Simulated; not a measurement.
# Si4N4O2, PBE: a self-consistent calculation at fixed positions

Program: an electronic-structure code (development build), plane waves with its own PAW datasets. The cell is a known structure type with other elements put in, then strained and with its atoms displaced. It was generated, and needn't be a real material.

## Input

Lengths are in Å, energies in eV and positions fractional. Keys for the starting density, mixing and convergence are left out.

```yaml
crystal:
  lattice:
    - [4.620397, 2.828375, -0.076967]
    - [4.616571, -2.822176, -0.043301]
    - [0.065921, 0.029902, -5.10936]
  atoms:
    - { symbol: Si, position: [0.328844, 0.019725, 0.637052] }
    - { symbol: Si, position: [0.679276, 0.956608, 0.137953] }
    - { symbol: Si, position: [0.968806, 0.679518, 0.653549] }
    - { symbol: Si, position: [0.042484, 0.326608, 0.145037] }
    - { symbol: "N", position: [0.338458, 0.045968, 0.313281] }
    - { symbol: "N", position: [0.641618, 0.949552, 0.796071] }
    - { symbol: "N", position: [0.94321, 0.652682, 0.318129] }
    - { symbol: "N", position: [0.052637, 0.331088, 0.786867] }
    - { symbol: O, position: [0.267519, 0.744717, 0.770254] }
    - { symbol: O, position: [0.726357, 0.267593, 0.273945] }
kpoints:
  mp_grid: { grid: [4, 4, 4], shift: [0.5, 0.0, 0.5] }
magnetization:
  spin_polarized: false
scf:
  occupations: { method: fermi_dirac, width: 0.0361 }
  lower_state_search: "off"
hamiltonian:
  pseudopotentials: { kind: paw }
  xc: pbe
basis:
  ecutwfc: 420
```

## Result

- Free energy: -5220.9099 eV per cell, -522.0910 eV per atom (its zero depends on the PAW datasets)
- Energy extrapolated to zero smearing: -5220.9099 eV per cell
- Valence electrons: 48
- k-points at the start of the run: 32
- Spin: not polarised

Electrons near each atom are the smooth valence density's integral over a sphere (radii in Å: Si 1.40, N 1.02, O 0.95). The spheres may overlap, only waves up to 11 Å⁻¹ are summed, and the values aren't ionic charges.

| Atom | Electrons |
|---|---|
| Si 1 | 5.31 |
| Si 2 | 4.37 |
| Si 3 | 4.60 |
| Si 4 | 4.32 |
| N 5 | 5.19 |
| N 6 | 5.16 |
| N 7 | 5.14 |
| N 8 | 5.08 |
| O 9 | 5.67 |
| O 10 | 5.57 |

Long-wave Fourier components of the smooth valence density, as its integral over the cell times exp(-iG·r), in electrons:

| h k l | d, Å | Re | Im |
|---|---|---|---|
| 0 0 1 | 5.108 | -1.37 | 0.52 |
| 1 0 0 | 4.822 | 3.93 | -0.33 |
| 0 1 0 | 4.817 | 5.18 | 0.20 |
| 1 1 0 | 4.617 | -7.95 | -1.20 |
| 1 0 1 | 3.548 | 6.94 | 1.12 |
| 0 1 1 | 3.511 | -6.98 | -0.31 |
| 0 1 -1 | 3.498 | 7.10 | -1.67 |
| 1 1 1 | 3.470 | 1.25 | -0.07 |
| 1 0 -1 | 3.466 | -7.73 | 1.06 |
| 1 1 -1 | 3.382 | 0.00 | 0.38 |
| 1 -1 0 | 2.825 | -12.7 | -0.53 |
| 2 1 0 | 2.704 | -9.41 | -0.41 |
| 1 2 0 | 2.702 | -8.30 | -0.71 |
| 0 0 2 | 2.554 | -17.6 | 7.77 |

This state isn't known to be the ground state.
